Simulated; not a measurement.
# Mn, PBE: a self-consistent calculation at fixed positions

Program: an electronic-structure code (development build), plane waves with its own PAW datasets. The system is an isolated atom, molecule or cluster in a periodic box.

## Input

Lengths are in Å, energies in eV and positions fractional. Keys for the starting density, mixing and convergence are left out.

```yaml
crystal:
  lattice:
    - [8.175007, 0.0, 0.0]
    - [0.0, 7.801059, 0.0]
    - [0.0, 0.0, 9.47603]
  atoms:
    - { symbol: Mn, position: [0.59459, 0.603671, 0.57894] }
kpoints:
  mp_grid: { grid: [1, 1, 1], shift: [0.0, 0.0, 0.0] }
magnetization:
  spin_polarized: false
scf:
  occupations: { method: fermi_dirac }
  lower_state_search: "off"
hamiltonian:
  pseudopotentials: { kind: paw }
  xc: pbe
basis:
  ecutwfc: 420
```

## Result

- Free energy: -3890.7951 eV per cell, -3890.7951 eV per atom (its zero depends on the PAW datasets)
- Energy extrapolated to zero smearing: -3890.3897 eV per cell
- Valence electrons: 15
- k-points at the start of the run: 1
- Spin: not polarised

Electrons near each atom are the smooth valence density's integral over a sphere (radii in Å: Mn 1.40). The spheres may overlap, only waves up to 11 Å⁻¹ are summed, and the values aren't ionic charges.

| Atom | Electrons |
|---|---|
| Mn 1 | 13.68 |

Long-wave Fourier components of the smooth valence density, as its integral over the cell times exp(-iG·r), in electrons:

| h k l | d, Å | Re | Im |
|---|---|---|---|
| 0 0 1 | 9.476 | -12.5 | 6.79 |
| 1 0 0 | 8.175 | -11.6 | 7.86 |
| 0 1 0 | 7.801 | -11.1 | 8.45 |
| 1 0 1 | 6.190 | 6.21 | -11.9 |
| 1 0 -1 | 6.190 | 13.4 | -1.32 |
| 0 1 1 | 6.023 | 5.49 | -12.2 |
| 0 1 -1 | 6.023 | 13.2 | -2.07 |
| 1 1 0 | 5.644 | 4.20 | -12.5 |
| 1 -1 0 | 5.644 | 13.1 | 0.75 |
| 1 1 1 | 4.849 | 2.15 | 12.5 |
| 1 1 -1 | 4.849 | -9.27 | 8.63 |
| 1 -1 1 | 4.849 | -11.5 | 5.38 |
| 1 -1 -1 | 4.849 | -10.8 | -6.65 |
| 0 0 2 | 4.738 | 6.89 | -10.5 |

This state isn't known to be the ground state.
